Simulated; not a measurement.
# NaS2InSe, r2SCAN: a self-consistent calculation at fixed positions

Program: an electronic-structure code (development build), plane waves with its own PAW datasets. The cell is a crystal's, with a point defect. It was generated, and needn't be a real material.

## Input

Lengths are in Å, energies in eV and positions fractional. Keys for the starting density, mixing and convergence are left out.

```yaml
crystal:
  lattice:
    - [4.025913, -0.003714, 0.013053]
    - [-2.016173, 3.483159, -0.010037]
    - [-1.991145, 1.155184, 7.053099]
  atoms:
    - { symbol: Na, position: [0.494184, 0.468123, 0.512256] }
    - { symbol: S, position: [0.374305, 0.820074, 0.80011] }
    - { symbol: S, position: [0.707361, 0.261166, 0.238544] }
    - { symbol: In, position: [0.961402, 0.990456, 0.995079] }
    - { symbol: Se, position: [0.048023, 0.897067, 0.315752] }
kpoints:
  mp_grid: { grid: [5, 5, 3], shift: [0.5, 0.5, 0.0] }
magnetization:
  spin_polarized: false
scf:
  occupations: { method: fermi_dirac, width: 0.0847 }
  lower_state_search: "off"
hamiltonian:
  pseudopotentials: { kind: paw }
  xc: r2scan
basis:
  ecutwfc: 500
```

## Result

- Free energy: -14388.9508 eV per cell, -2877.7902 eV per atom (its zero depends on the PAW datasets)
- Energy extrapolated to zero smearing: -14388.9224 eV per cell
- Valence electrons: 50
- k-points at the start of the run: 38
- Spin: not polarised

Electrons near each atom are the smooth valence density's integral over a sphere (radii in Å: Na 1.40, S 1.32, In 1.40, Se 1.40). The spheres may overlap, only waves up to 11 Å⁻¹ are summed, and the values aren't ionic charges.

| Atom | Electrons |
|---|---|
| Na 1 | 8.44 |
| S 2 | 5.37 |
| S 3 | 5.55 |
| In 4 | 11.66 |
| Se 5 | 15.54 |

Long-wave Fourier components of the smooth valence density, as its integral over the cell times exp(-iG·r), in electrons:

| h k l | d, Å | Re | Im |
|---|---|---|---|
| 0 0 1 | 7.061 | -0.74 | -12.8 |
| 0 0 2 | 3.530 | 1.28 | 9.80 |
| 1 0 0 | 3.439 | 9.12 | -1.00 |
| 1 -1 -1 | 3.438 | 8.23 | 12.2 |
| 0 1 0 | 3.436 | 12.0 | 5.96 |
| 1 -1 0 | 3.320 | 15.8 | -9.02 |
| 0 1 1 | 3.305 | 12.3 | -7.49 |
| 1 0 -1 | 3.304 | 7.74 | 14.8 |
| 1 0 1 | 2.916 | 10.1 | -7.83 |
| 0 1 -1 | 2.912 | 9.24 | 6.53 |
| 1 -1 -2 | 2.904 | 8.05 | 3.26 |
| 1 -1 1 | 2.701 | -11.6 | 1.10 |
| 0 1 2 | 2.687 | -11.5 | 3.41 |
| 1 0 -2 | 2.684 | -7.65 | -4.96 |

This state isn't known to be the ground state.
